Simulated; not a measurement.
# TlHo, PBE: a self-consistent calculation at fixed positions

Program: an electronic-structure code (development build), plane waves with its own PAW datasets. The cell is a known structure type with other elements put in, then strained and with its atoms displaced. It was generated, and needn't be a real material.

## Input

Lengths are in Å, energies in eV and positions fractional. Keys for the starting density, mixing and convergence are left out.

```yaml
crystal:
  lattice:
    - [-0.158473, 3.156022, 3.045484]
    - [2.989532, -0.074731, 2.961742]
    - [3.022419, 3.105166, -0.107617]
  atoms:
    - { symbol: Tl, position: [0.992631, 0.954293, 0.117813] }
    - { symbol: Ho, position: [0.472845, 0.583986, 0.519368] }
kpoints:
  mp_grid: { grid: [5, 5, 5], shift: [0.0, 0.5, 0.0] }
magnetization:
  spin_polarized: false
scf:
  occupations: { method: fermi_dirac }
  lower_state_search: "off"
hamiltonian:
  pseudopotentials: { kind: paw }
  xc: pbe
basis:
  ecutwfc: 420
```

## Result

- Free energy: -22760.9355 eV per cell, -11380.4677 eV per atom (its zero depends on the PAW datasets)
- Energy extrapolated to zero smearing: -22760.5901 eV per cell
- Valence electrons: 34
- k-points at the start of the run: 63
- Spin: not polarised

Electrons near each atom are the smooth valence density's integral over a sphere (radii in Å: Tl 1.40, Ho 1.40). The spheres may overlap, only waves up to 11 Å⁻¹ are summed, and the values aren't ionic charges.

| Atom | Electrons |
|---|---|
| Tl 1 | 11.48 |
| Ho 2 | 18.99 |

Long-wave Fourier components of the smooth valence density, as its integral over the cell times exp(-iG·r), in electrons:

| h k l | d, Å | Re | Im |
|---|---|---|---|
| 1 0 0 | 3.695 | -6.75 | -2.21 |
| 0 0 1 | 3.618 | -8.99 | -3.75 |
| 0 1 0 | 3.560 | -5.18 | 9.93 |
| 1 1 1 | 3.450 | -5.85 | 3.69 |
| 1 0 1 | 3.166 | 19.6 | -3.99 |
| 0 1 1 | 3.079 | 17.3 | -11.4 |
| 1 1 0 | 3.053 | 19.4 | -2.47 |
| 1 -1 0 | 2.253 | 12.8 | 5.86 |
| 1 0 -1 | 2.239 | 13.5 | 6.33 |
| 0 1 -1 | 2.208 | 12.0 | -0.36 |
| 2 1 1 | 2.187 | 14.1 | -4.73 |
| 1 1 2 | 2.164 | 10.4 | -9.83 |
| 1 2 1 | 2.103 | 9.48 | -8.99 |
| 2 0 1 | 1.926 | -6.08 | -4.03 |

This state isn't known to be the ground state.
